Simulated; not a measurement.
# Sc4Ge4Au4, PBE: a self-consistent calculation at fixed positions

Program: an electronic-structure code (development build), plane waves with its own PAW datasets. The cell is strained, with displaced atoms. It was generated, and needn't be a real material.

## Input

Lengths are in Å, energies in eV and positions fractional. Keys for the starting density, mixing and convergence are left out.

```yaml
crystal:
  lattice:
    - [6.575322, 3.889132, -0.037325]
    - [-2.14548, 3.808948, -0.002799]
    - [2.187491, 3.828067, 6.765951]
  atoms:
    - { symbol: Sc, position: [0.492033, 0.500715, 0.003559] }
    - { symbol: Sc, position: [0.98185, 0.930224, 0.993213] }
    - { symbol: Sc, position: [0.235737, 0.230443, 0.522261] }
    - { symbol: Sc, position: [0.753997, 0.719045, 0.454784] }
    - { symbol: Ge, position: [0.981957, 0.33233, 0.299087] }
    - { symbol: Ge, position: [0.513563, 0.819018, 0.308445] }
    - { symbol: Ge, position: [0.486269, 0.128405, 0.770834] }
    - { symbol: Ge, position: [0.921241, 0.619446, 0.815959] }
    - { symbol: Au, position: [0.337255, 0.715746, 0.678273] }
    - { symbol: Au, position: [0.810565, 0.244708, 0.710195] }
    - { symbol: Au, position: [0.196654, 0.907708, 0.248436] }
    - { symbol: Au, position: [0.718282, 0.467182, 0.200151] }
kpoints:
  mp_grid: { grid: [3, 4, 3], shift: [0.5, 0.5, 0.0] }
magnetization:
  spin_polarized: false
scf:
  occupations: { method: fermi_dirac }
  lower_state_search: "off"
hamiltonian:
  pseudopotentials: { kind: paw }
  xc: pbe
basis:
  ecutwfc: 420
```

## Result

- Free energy: -78325.1347 eV per cell, -6527.0946 eV per atom (its zero depends on the PAW datasets)
- Energy extrapolated to zero smearing: -78325.0772 eV per cell
- Valence electrons: 176
- k-points at the start of the run: 18
- Spin: not polarised

Electrons near each atom are the smooth valence density's integral over a sphere (radii in Å: Sc 1.40, Ge 1.40, Au 1.40). The spheres may overlap, only waves up to 11 Å⁻¹ are summed, and the values aren't ionic charges.

| Atom | Electrons |
|---|---|
| Sc 1 | 9.45 |
| Sc 2 | 9.73 |
| Sc 3 | 9.56 |
| Sc 4 | 9.81 |
| Ge 5 | 13.22 |
| Ge 6 | 13.46 |
| Ge 7 | 13.19 |
| Ge 8 | 13.26 |
| Au 9 | 18.06 |
| Au 10 | 18.16 |
| Au 11 | 17.96 |
| Au 12 | 18.36 |

Long-wave Fourier components of the smooth valence density, as the integral over the cell of the density times exp(-iG·r), in electrons:

| h k l | d, Å | Re | Im |
|---|---|---|---|
| 0 0 1 | 6.786 | -7.47 | -2.29 |
| 1 0 0 | 6.684 | -0.80 | 10.0 |
| 1 0 1 | 6.628 | 3.19 | 3.55 |
| 0 1 0 | 4.162 | -7.29 | 8.10 |
| 0 1 1 | 4.159 | 5.32 | 2.76 |
| 1 0 -1 | 3.909 | 3.91 | 13.2 |
| 1 0 2 | 3.876 | -5.03 | 2.43 |
| 1 1 1 | 3.829 | -21.4 | 15.7 |
| 2 0 1 | 3.819 | -16.4 | 2.61 |
| 1 -1 0 | 3.759 | -17.2 | -15.9 |
| 0 0 2 | 3.393 | -49.3 | 1.32 |
| 1 1 0 | 3.343 | 11.5 | -35.7 |
| 2 0 0 | 3.342 | -1.05 | 19.6 |
| 1 1 2 | 3.326 | -15.2 | -3.83 |

This state isn't known to be the ground state.
